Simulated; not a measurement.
# Hg2La2Os2Se6, r2SCAN: a self-consistent calculation at fixed positions

Program: an electronic-structure code (development build), plane waves with its own PAW datasets. The cell is a known structure type with other elements put in, at an estimated volume. It was generated, and needn't be a real material.

## Input

Lengths are in Å, energies in eV and positions fractional. Keys for the starting density, mixing and convergence are left out.

```yaml
crystal:
  lattice:
    - [4.09769297, 0.0, 0.0]
    - [2.04884598, -7.32331574, 0.0]
    - [0.0, 0.0, -10.62110962]
  atoms:
    - { symbol: Hg, position: [0.45581, 0.08838, 0.75] }
    - { symbol: Hg, position: [0.54419, 0.91162, 0.25] }
    - { symbol: La, position: [0.0, 0.0, 0.0] }
    - { symbol: La, position: [0.0, 0.0, 0.5] }
    - { symbol: Os, position: [0.74254, 0.51492, 0.75] }
    - { symbol: Os, position: [0.25746, 0.48508, 0.25] }
    - { symbol: Se, position: [0.37349, 0.25302, 0.9474] }
    - { symbol: Se, position: [0.62651, 0.74698, 0.4474] }
    - { symbol: Se, position: [0.62651, 0.74698, 0.0526] }
    - { symbol: Se, position: [0.37349, 0.25302, 0.5526] }
    - { symbol: Se, position: [0.06187, 0.87626, 0.75] }
    - { symbol: Se, position: [0.93813, 0.12374, 0.25] }
kpoints:
  mp_grid: { grid: [5, 3, 2], shift: [0.0, 0.0, 0.5] }
magnetization:
  spin_polarized: false
scf:
  occupations: { method: cold, width: 0.0228 }
  lower_state_search: "off"
hamiltonian:
  pseudopotentials: { kind: paw }
  xc: r2scan
basis:
  ecutwfc: 500
```

## Result

- Free energy: -95840.4474 eV per cell, -7986.7039 eV per atom (its zero depends on the PAW datasets)
- Energy extrapolated to zero smearing: -95840.4463 eV per cell
- Valence electrons: 190
- k-points at the start of the run: 8
- Spin: not polarised

Electrons near each atom are the smooth valence density's integral over a sphere (radii in Å: Hg 1.40, La 1.40, Os 1.40, Se 1.40). The spheres may overlap, only waves up to 11 Å⁻¹ are summed, and the values aren't ionic charges.

| Atom | Electrons |
|---|---|
| Hg 1 | 18.93 |
| Hg 2 | 18.93 |
| La 3 | 8.37 |
| La 4 | 8.37 |
| Os 5 | 14.13 |
| Os 6 | 14.13 |
| Se 7 | 15.18 |
| Se 8 | 15.18 |
| Se 9 | 15.18 |
| Se 10 | 15.18 |
| Se 11 | 15.24 |
| Se 12 | 15.24 |

Long-wave Fourier components of the smooth valence density, as its integral over the cell times exp(-iG·r), in electrons:

| h k l | d, Å | Re | Im |
|---|---|---|---|
| 0 1 0 | 7.323 | 40.3 | 0.00 |
| 0 1 1 | 6.029 | 14.4 | 0.00 |
| 0 1 -1 | 6.029 | -14.4 | 0.00 |
| 0 0 2 | 5.311 | -28.4 | 0.00 |
| 0 1 2 | 4.299 | -9.49 | 0.00 |
| 0 1 -2 | 4.299 | -9.49 | 0.00 |
| 1 0 0 | 3.946 | -30.1 | 0.00 |
| 1 1 0 | 3.946 | -30.1 | 0.00 |
| 1 0 1 | 3.699 | 6.93 | 0.00 |
| 1 0 -1 | 3.699 | -6.93 | 0.00 |
| 1 1 1 | 3.699 | -6.93 | 0.00 |
| 1 1 -1 | 3.699 | 6.93 | 0.00 |
| 0 2 0 | 3.662 | -3.71 | 0.00 |
| 0 2 1 | 3.462 | 4.30 | 0.00 |

This state isn't known to be the ground state.
